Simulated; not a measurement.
# Zr2Ga2Ni3Os, r2SCAN: a self-consistent calculation at fixed positions

Program: an electronic-structure code (development build), plane waves with its own PAW datasets. The cell is a crystal's, with a point defect. It was generated, and needn't be a real material.

## Input

Lengths are in Å, energies in eV and positions fractional. Keys for the starting density, mixing and convergence are left out.

```yaml
crystal:
  lattice:
    - [-3.290613, 6.321837, 3.185555]
    - [3.076553, -0.01807, 3.007635]
    - [3.096739, 3.08311, -0.038256]
  atoms:
    - { symbol: Zr, position: [0.235602, 0.72883, 0.512125] }
    - { symbol: Zr, position: [0.751646, 0.265367, 0.484166] }
    - { symbol: Ga, position: [0.00691, 0.014621, 0.97845] }
    - { symbol: Ga, position: [0.510399, 0.507051, 0.002962] }
    - { symbol: Ni, position: [0.135234, 0.392666, 0.24766] }
    - { symbol: Ni, position: [0.621126, 0.865703, 0.25454] }
    - { symbol: Ni, position: [0.37533, 0.128876, 0.765203] }
    - { symbol: Os, position: [0.886668, 0.644735, 0.719448] }
kpoints:
  mp_grid: { grid: [3, 5, 5], shift: [0.5, 0.5, 0.0] }
magnetization:
  spin_polarized: false
scf:
  occupations: { method: fermi_dirac }
  lower_state_search: "off"
hamiltonian:
  pseudopotentials: { kind: paw }
  xc: r2scan
basis:
  ecutwfc: 500
```

## Result

- Free energy: -44907.2817 eV per cell, -5613.4102 eV per atom (its zero depends on the PAW datasets)
- Energy extrapolated to zero smearing: -44907.1901 eV per cell
- Valence electrons: 120
- k-points at the start of the run: 38
- Spin: not polarised

Electrons near each atom are the smooth valence density's integral over a sphere (radii in Å: Zr 1.40, Ga 1.40, Ni 1.38, Os 1.40). The spheres may overlap, only waves up to 11 Å⁻¹ are summed, and the values aren't ionic charges.

| Atom | Electrons |
|---|---|
| Zr 1 | 10.23 |
| Zr 2 | 10.22 |
| Ga 3 | 12.28 |
| Ga 4 | 12.15 |
| Ni 5 | 17.76 |
| Ni 6 | 17.69 |
| Ni 7 | 17.69 |
| Os 8 | 15.11 |

Long-wave Fourier components of the smooth valence density, as its integral over the cell times exp(-iG·r), in electrons:

| h k l | d, Å | Re | Im |
|---|---|---|---|
| 1 0 0 | 7.391 | -1.17 | -3.34 |
| 1 0 1 | 3.735 | 0.85 | -2.40 |
| 0 1 1 | 3.711 | 6.29 | 3.27 |
| 2 0 0 | 3.695 | 6.01 | -7.23 |
| 0 1 0 | 3.668 | 0.08 | -0.81 |
| 0 0 1 | 3.589 | 4.75 | -3.23 |
| 1 -1 0 | 3.556 | 6.39 | 3.95 |
| 1 1 1 | 3.531 | 5.42 | 1.65 |
| 1 -1 -1 | 3.137 | -20.2 | -1.36 |
| 2 0 1 | 3.125 | -20.3 | 2.50 |
| 1 1 0 | 3.069 | -20.1 | 1.94 |
| 1 0 -1 | 2.885 | -6.45 | -1.61 |
| 2 -1 0 | 2.881 | -3.37 | 3.64 |
| 2 1 1 | 2.835 | -1.21 | 1.99 |

This state isn't known to be the ground state.
